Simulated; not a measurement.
# Au4S8Na4, PBE: a self-consistent calculation at fixed positions

Program: an electronic-structure code (development build), plane waves with its own PAW datasets. The cell is a known structure type with other elements put in, at an estimated volume. It was generated, and needn't be a real material.

## Input

Lengths are in Å, energies in eV and positions fractional. Keys for the starting density, mixing and convergence are left out.

```yaml
crystal:
  lattice:
    - [6.717928, 0.0, 0.0]
    - [0.0, 8.046908, 0.0]
    - [-1.697365, 0.0, 6.234432]
  atoms:
    - { symbol: Au, position: [0.2176, 0.6311, 0.0087] }
    - { symbol: Au, position: [0.7824, 0.1311, 0.4913] }
    - { symbol: Au, position: [0.7824, 0.3689, 0.9913] }
    - { symbol: Au, position: [0.2176, 0.8689, 0.5087] }
    - { symbol: S, position: [0.4157, 0.8314, 0.2506] }
    - { symbol: S, position: [0.5843, 0.3314, 0.2494] }
    - { symbol: S, position: [0.5843, 0.1686, 0.7494] }
    - { symbol: S, position: [0.4157, 0.6686, 0.7506] }
    - { symbol: Na, position: [0.275, 0.366, 0.488] }
    - { symbol: Na, position: [0.725, 0.866, 0.012] }
    - { symbol: Na, position: [0.725, 0.634, 0.512] }
    - { symbol: Na, position: [0.275, 0.134, 0.988] }
    - { symbol: S, position: [0.9795, 0.5764, 0.2122] }
    - { symbol: S, position: [0.0205, 0.0764, 0.2878] }
    - { symbol: S, position: [0.0205, 0.4236, 0.7878] }
    - { symbol: S, position: [0.9795, 0.9236, 0.7122] }
kpoints:
  mp_grid: { grid: [3, 3, 3], shift: [0.0, 0.0, 0.0] }
magnetization:
  spin_polarized: false
scf:
  occupations: { method: fermi_dirac }
  lower_state_search: "off"
hamiltonian:
  pseudopotentials: { kind: paw }
  xc: pbe
basis:
  ecutwfc: 420
```

## Result

- Free energy: -65767.6662 eV per cell, -4110.4791 eV per atom (its zero depends on the PAW datasets)
- Energy extrapolated to zero smearing: -65767.6649 eV per cell
- Valence electrons: 160
- k-points at the start of the run: 10
- Spin: not polarised

Electrons near each atom are the smooth valence density's integral over a sphere (radii in Å: Au 1.40, S 1.32, Na 1.40). The spheres may overlap, only waves up to 11 Å⁻¹ are summed, and the values aren't ionic charges.

| Atom | Electrons |
|---|---|
| Au 1 | 18.00 |
| Au 2 | 18.00 |
| Au 3 | 18.00 |
| Au 4 | 18.00 |
| S 5 | 5.35 |
| S 6 | 5.35 |
| S 7 | 5.35 |
| S 8 | 5.35 |
| Na 9 | 8.26 |
| Na 10 | 8.26 |
| Na 11 | 8.26 |
| Na 12 | 8.26 |
| S 13 | 5.38 |
| S 14 | 5.38 |
| S 15 | 5.38 |
| S 16 | 5.38 |

Long-wave Fourier components of the smooth valence density, as its integral over the cell times exp(-iG·r), in electrons:

| h k l | d, Å | Re | Im |
|---|---|---|---|
| 1 0 0 | 6.482 | 11.1 | 0.00 |
| 1 1 0 | 5.048 | 29.0 | 0.00 |
| 1 -1 0 | 5.048 | -29.0 | 0.00 |
| 0 1 1 | 4.928 | -25.3 | 0.00 |
| 0 1 -1 | 4.928 | -25.3 | 0.00 |
| 1 1 -1 | 4.386 | -12.4 | 0.00 |
| 1 -1 -1 | 4.386 | -12.4 | 0.00 |
| 0 2 0 | 4.024 | -6.87 | 0.00 |
| 1 1 1 | 3.581 | -14.4 | 0.00 |
| 1 -1 1 | 3.581 | -14.4 | 0.00 |
| 1 2 0 | 3.418 | 12.6 | 0.00 |
| 1 -2 0 | 3.418 | 12.6 | 0.00 |
| 0 2 1 | 3.381 | 0.05 | 0.00 |
| 0 2 -1 | 3.381 | -0.05 | 0.00 |

This state isn't known to be the ground state.
